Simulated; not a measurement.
# CrTm, r2SCAN0: a self-consistent calculation at fixed positions

Program: an electronic-structure code (development build), plane waves with its own PAW datasets. The cell is a known structure type with other elements put in, at an estimated volume. It was generated, and needn't be a real material.

## Input

Lengths are in Å, energies in eV and positions fractional. Keys for the starting density, mixing and convergence are left out.

```yaml
crystal:
  lattice:
    - [3.29312, 0.0, 0.0]
    - [0.0, 3.29312, 0.0]
    - [0.0, 0.0, 3.29312]
  atoms:
    - { symbol: Cr, position: [0.0, 0.0, 0.0], spin: 3.0 }
    - { symbol: Tm, position: [0.5, 0.5, 0.5], spin: -2.0 }
kpoints:
  mp_grid: { grid: [6, 6, 6], shift: [0, 0, 0] }
magnetization:
  spin_polarized: true
scf:
  occupations: { method: gaussian, width: 0.1298 }
hamiltonian:
  pseudopotentials: { kind: paw }
  xc: r2scan0
basis:
  ecutwfc: 500
```

## Result

- Free energy: -16298.2231 eV per cell, -8149.1116 eV per atom (its zero depends on the PAW datasets)
- Energy extrapolated to zero smearing: -16298.2229 eV per cell
- Valence electrons: 37
- k-points at the start of the run: 20
- Spin: collinear
- Total spin moment of the cell: about 1.3 μB

Electrons near each atom are the smooth valence density's integral over a sphere (radii in Å: Cr 1.40, Tm 1.40). The spheres may overlap, only waves up to 11 Å⁻¹ are summed, and the values aren't ionic charges. The spin moments are the program's own, from other spheres that don't overlap.

| Atom | Electrons | Spin moment, μB |
|---|---|---|
| Cr 1 | 13.30 | 3.42 |
| Tm 2 | 21.01 | -2.13 |

Long-wave Fourier components of the smooth valence density, as its integral over the cell times exp(-iG·r), in electrons:

| h k l | d, Å | Re | Im |
|---|---|---|---|
| 0 0 1 | 3.293 | -6.45 | 0.00 |
| 0 1 0 | 3.293 | -6.44 | 0.00 |
| 1 0 0 | 3.293 | -6.45 | 0.00 |
| 0 1 1 | 2.329 | 20.7 | 0.00 |
| 0 1 -1 | 2.329 | 20.7 | 0.00 |
| 1 0 1 | 2.329 | 20.7 | 0.00 |
| 1 0 -1 | 2.329 | 20.7 | 0.00 |
| 1 1 0 | 2.329 | 20.7 | 0.00 |
| 1 -1 0 | 2.329 | 20.7 | 0.00 |
| 1 1 1 | 1.901 | -4.67 | 0.00 |
| 1 1 -1 | 1.901 | -4.67 | 0.00 |
| 1 -1 1 | 1.901 | -4.68 | 0.00 |
| 1 -1 -1 | 1.901 | -4.68 | 0.00 |
| 0 0 2 | 1.647 | 14.5 | 0.00 |

This state isn't known to be the ground state. A hybrid can settle in a wrong state on a partly filled d or f shell, so these values are doubtful.
